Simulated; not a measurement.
# MgGd, a composed functional: a self-consistent calculation at fixed positions

Program: an electronic-structure code (development build), plane waves with its own PAW datasets. The cell is a known structure type with other elements put in, at an estimated volume. It was generated, and needn't be a real material.

## Input

Lengths are in Å, energies in eV and positions fractional. Keys for the starting density, mixing and convergence are left out.

```yaml
crystal:
  lattice:
    - [3.870668, 0.0, 0.0]
    - [0.0, 3.870668, 0.0]
    - [0.0, 0.0, 3.870668]
  atoms:
    - { symbol: Mg, position: [0.5, 0.5, 0.5] }
    - { symbol: Gd, position: [0.0, 0.0, 0.0] }
kpoints:
  mp_grid: { grid: [5, 5, 5], shift: [0.0, 0.0, 0.0] }
magnetization:
  spin_polarized: false
scf:
  occupations: { method: methfessel_paxton, width: 0.1987 }
  lower_state_search: "off"
hamiltonian:
  pseudopotentials: { kind: paw }
  xc: { exchange: pbe, correlation: pbe }
basis:
  ecutwfc: 420
```

## Result

- Free energy: -11248.7774 eV per cell, -5624.3887 eV per atom (its zero depends on the PAW datasets)
- Energy extrapolated to zero smearing: -11248.7460 eV per cell
- Valence electrons: 28
- k-points at the start of the run: 10
- Spin: not polarised

Electrons near each atom are the smooth valence density's integral over a sphere (radii in Å: Mg 1.40, Gd 1.40). The spheres may overlap, only waves up to 11 Å⁻¹ are summed, and the values aren't ionic charges.

| Atom | Electrons |
|---|---|
| Mg 1 | 8.94 |
| Gd 2 | 15.80 |

Long-wave Fourier components of the smooth valence density, as its integral over the cell times exp(-iG·r), in electrons:

| h k l | d, Å | Re | Im |
|---|---|---|---|
| 0 0 1 | 3.871 | 4.70 | 0.00 |
| 0 1 0 | 3.871 | 4.70 | 0.00 |
| 1 0 0 | 3.871 | 4.70 | 0.00 |
| 0 1 1 | 2.737 | 16.5 | 0.00 |
| 0 1 -1 | 2.737 | 16.5 | 0.00 |
| 1 0 1 | 2.737 | 16.5 | 0.00 |
| 1 0 -1 | 2.737 | 16.5 | 0.00 |
| 1 1 0 | 2.737 | 16.5 | 0.00 |
| 1 -1 0 | 2.737 | 16.5 | 0.00 |
| 1 1 1 | 2.235 | 1.78 | 0.00 |
| 1 1 -1 | 2.235 | 1.78 | 0.00 |
| 1 -1 1 | 2.235 | 1.78 | 0.00 |
| 1 -1 -1 | 2.235 | 1.78 | 0.00 |
| 0 0 2 | 1.935 | 12.0 | 0.00 |

A later search on this cell and these settings reached a state 8.2 meV per atom lower, so the state above isn't the ground state.
